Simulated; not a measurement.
# Ni2NdSi2, PBE: a self-consistent calculation at fixed positions

Program: an electronic-structure code (development build), plane waves with its own PAW datasets. The cell matches entry 1537828 of the Crystallography Open Database, at 1.045 times its volume per atom.

## Input

Lengths are in Å, energies in eV and positions fractional. Keys for the starting density, mixing and convergence are left out.

```yaml
crystal:
  lattice:
    - [-2.04068531, 2.04068531, 4.86984029]
    - [2.04068531, -2.04068531, 4.86984029]
    - [2.04068531, 2.04068531, -4.86984029]
  atoms:
    - { symbol: Ni, position: [0.75, 0.25, 0.5], spin: 2.0 }
    - { symbol: Ni, position: [0.25, 0.75, 0.5], spin: 2.0 }
    - { symbol: Nd, position: [0.0, 0.0, 0.0], spin: 3.0 }
    - { symbol: Si, position: [0.371, 0.371, 0.0], spin: 0.0 }
    - { symbol: Si, position: [0.629, 0.629, 0.0], spin: 0.0 }
kpoints:
  mp_grid: { grid: [5, 5, 6], shift: [0.5, 0.5, 0.0] }
magnetization:
  spin_polarized: true
scf:
  occupations: { method: fermi_dirac }
hamiltonian:
  pseudopotentials: { kind: paw }
  xc: pbe
basis:
  ecutwfc: 420
```

## Result

- Free energy: -20285.9297 eV per cell, -4057.1859 eV per atom (its zero depends on the PAW datasets)
- Energy extrapolated to zero smearing: -20285.8324 eV per cell
- Valence electrons: 58
- k-points at the start of the run: 48
- Spin: collinear
- Total spin moment of the cell: about 3.4 μB

Electrons near each atom are the smooth valence density's integral over a sphere (radii in Å: Ni 1.38, Nd 1.40, Si 1.40). The spheres may overlap, only waves up to 11 Å⁻¹ are summed, and the values aren't ionic charges. The spin moments are the program's own, from other spheres that don't overlap.

| Atom | Electrons | Spin moment, μB |
|---|---|---|
| Ni 1 | 17.82 | 0.04 |
| Ni 2 | 17.82 | 0.04 |
| Nd 3 | 11.57 | 3.16 |
| Si 4 | 3.56 | 0.00 |
| Si 5 | 3.56 | 0.00 |

Long-wave Fourier components of the smooth valence density, as its integral over the cell times exp(-iG·r), in electrons:

| h k l | d, Å | Re | Im |
|---|---|---|---|
| 1 1 -1 | 4.870 | -22.2 | 0.00 |
| 0 1 0 | 3.764 | 5.89 | 0.00 |
| 0 1 -1 | 3.764 | 5.89 | 0.00 |
| 1 0 0 | 3.764 | 5.89 | 0.00 |
| 1 0 -1 | 3.764 | 5.89 | 0.00 |
| 0 0 1 | 2.886 | -18.7 | 0.00 |
| 1 -1 0 | 2.886 | -18.7 | 0.00 |
| 1 2 -2 | 2.541 | 6.03 | 0.00 |
| 1 2 -1 | 2.541 | 6.03 | 0.00 |
| 2 1 -2 | 2.541 | 6.03 | 0.00 |
| 2 1 -1 | 2.541 | 6.03 | 0.00 |
| 0 2 -1 | 2.483 | 29.4 | 0.00 |
| 1 1 0 | 2.483 | 29.4 | 0.00 |
| 1 1 -2 | 2.483 | 29.4 | 0.00 |

This state isn't known to be the ground state. An open f shell has many self-consistent states, and a run often ends in a higher one.
